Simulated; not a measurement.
# F6AsK, PBE: a self-consistent calculation at fixed positions

Program: an electronic-structure code (development build), plane waves with its own PAW datasets. The cell matches entry 2310606 of the Crystallography Open Database, at 0.989 times its volume per atom.

## Input

Lengths are in Å, energies in eV and positions fractional. Keys for the starting density, mixing and convergence are left out.

```yaml
crystal:
  lattice:
    - [3.662592, 2.114599, 2.402873]
    - [-3.662592, 2.114599, 2.402873]
    - [0.0, -4.229197, 2.402873]
  atoms:
    - { symbol: F, position: [0.265, 0.265, 0.926] }
    - { symbol: F, position: [0.926, 0.265, 0.265] }
    - { symbol: F, position: [0.265, 0.926, 0.265] }
    - { symbol: F, position: [0.074, 0.735, 0.735] }
    - { symbol: F, position: [0.735, 0.735, 0.074] }
    - { symbol: F, position: [0.735, 0.074, 0.735] }
    - { symbol: As, position: [0.0, 0.0, 0.0] }
    - { symbol: K, position: [0.5, 0.5, 0.5] }
kpoints:
  mp_grid: { grid: [4, 4, 4], shift: [0.0, 0.0, 0.0] }
magnetization:
  spin_polarized: false
scf:
  occupations: { method: fermi_dirac }
  lower_state_search: "off"
hamiltonian:
  pseudopotentials: { kind: paw }
  xc: pbe
basis:
  ecutwfc: 420
```

## Result

- Free energy: -11246.5603 eV per cell, -1405.8200 eV per atom (its zero depends on the PAW datasets)
- Energy extrapolated to zero smearing: -11246.5603 eV per cell
- Valence electrons: 66
- k-points at the start of the run: 13
- Spin: not polarised

Electrons near each atom are the smooth valence density's integral over a sphere (radii in Å: F 0.96, As 1.40, K 1.40). The spheres may overlap, only waves up to 11 Å⁻¹ are summed, and the values aren't ionic charges.

| Atom | Electrons |
|---|---|
| F 1 | 6.71 |
| F 2 | 6.71 |
| F 3 | 6.71 |
| F 4 | 6.71 |
| F 5 | 6.71 |
| F 6 | 6.71 |
| As 7 | 16.19 |
| K 8 | 7.82 |

Long-wave Fourier components of the smooth valence density, as its integral over the cell times exp(-iG·r), in electrons:

| h k l | d, Å | Re | Im |
|---|---|---|---|
| 1 0 0 | 4.762 | 14.2 | 0.00 |
| 0 0 1 | 4.762 | 14.2 | 0.00 |
| 0 1 0 | 4.762 | 14.2 | 0.00 |
| 1 0 -1 | 3.663 | 15.9 | 0.00 |
| 1 -1 0 | 3.663 | 15.9 | 0.00 |
| 0 1 -1 | 3.663 | 15.9 | 0.00 |
| 0 1 1 | 3.134 | 12.3 | 0.00 |
| 1 0 1 | 3.134 | 12.3 | 0.00 |
| 1 1 0 | 3.134 | 12.3 | 0.00 |
| 1 1 -1 | 2.903 | 15.1 | 0.00 |
| 1 -1 1 | 2.903 | 15.1 | 0.00 |
| 1 -1 -1 | 2.903 | 15.1 | 0.00 |
| 1 1 1 | 2.403 | -22.9 | 0.00 |
| 2 0 0 | 2.381 | -0.64 | 0.00 |

This state isn't known to be the ground state.
